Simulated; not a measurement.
# Sb2Na4Au2, a composed functional: a self-consistent calculation at fixed positions

Program: an electronic-structure code (development build), plane waves with its own PAW datasets. The cell is a crystal's, with a point defect. It was generated, and needn't be a real material.

## Input

Lengths are in Å, energies in eV and positions fractional. Keys for the starting density, mixing and convergence are left out.

```yaml
crystal:
  lattice:
    - [4.706231, 3.844549, -0.019224]
    - [4.706858, -3.845318, -0.003156]
    - [0.014088, 0.012411, -5.92308]
  atoms:
    - { symbol: Sb, position: [0.182722, 0.781, 0.754892] }
    - { symbol: Sb, position: [0.770799, 0.211444, 0.257088] }
    - { symbol: Na, position: [0.474149, 0.507077, 0.949137] }
    - { symbol: Au, position: [0.517211, 0.51292, 0.523831] }
    - { symbol: Au, position: [0.626262, 0.966891, 0.749438] }
    - { symbol: Na, position: [0.315313, 0.034447, 0.208714] }
    - { symbol: Na, position: [0.961713, 0.69315, 0.249407] }
    - { symbol: Na, position: [0.028968, 0.343103, 0.779493] }
kpoints:
  mp_grid: { grid: [3, 3, 3], shift: [0.5, 0.5, 0.0] }
magnetization:
  spin_polarized: false
scf:
  occupations: { method: fermi_dirac }
  lower_state_search: "off"
hamiltonian:
  pseudopotentials: { kind: paw }
  xc: { exchange: r2scan, correlation: pbe }
basis:
  ecutwfc: 500
```

## Result

- Free energy: -45276.5683 eV per cell, -5659.5710 eV per atom (its zero depends on the PAW datasets)
- Energy extrapolated to zero smearing: -45276.5515 eV per cell
- Valence electrons: 104
- k-points at the start of the run: 14
- Spin: not polarised

Electrons near each atom are the smooth valence density's integral over a sphere (radii in Å: Sb 1.40, Na 1.40, Au 1.40). The spheres may overlap, only waves up to 11 Å⁻¹ are summed, and the values aren't ionic charges.

| Atom | Electrons |
|---|---|
| Sb 1 | 13.16 |
| Sb 2 | 13.12 |
| Na 3 | 8.61 |
| Au 4 | 17.87 |
| Au 5 | 17.61 |
| Na 6 | 8.21 |
| Na 7 | 8.21 |
| Na 8 | 8.22 |

Long-wave Fourier components of the smooth valence density, as the integral over the cell of the density times exp(-iG·r), in electrons:

| h k l | d, Å | Re | Im |
|---|---|---|---|
| 0 1 0 | 5.956 | -2.10 | 4.38 |
| 1 0 0 | 5.955 | -16.8 | 6.56 |
| 0 0 1 | 5.923 | -5.48 | 13.8 |
| 1 1 0 | 4.707 | 19.2 | 5.19 |
| 1 0 1 | 4.213 | 15.8 | -14.5 |
| 0 1 -1 | 4.200 | 22.2 | -2.44 |
| 0 1 1 | 4.199 | -5.33 | -0.69 |
| 1 0 -1 | 4.186 | 0.60 | 3.36 |
| 1 -1 0 | 3.845 | -10.2 | 3.01 |
| 1 1 1 | 3.693 | -11.9 | -3.23 |
| 1 1 -1 | 3.676 | -5.31 | 5.09 |
| 1 -1 1 | 3.231 | -28.4 | -1.56 |
| 1 -1 -1 | 3.219 | 14.6 | 2.96 |
| 0 2 0 | 2.978 | 11.4 | 0.42 |

This state isn't known to be the ground state.
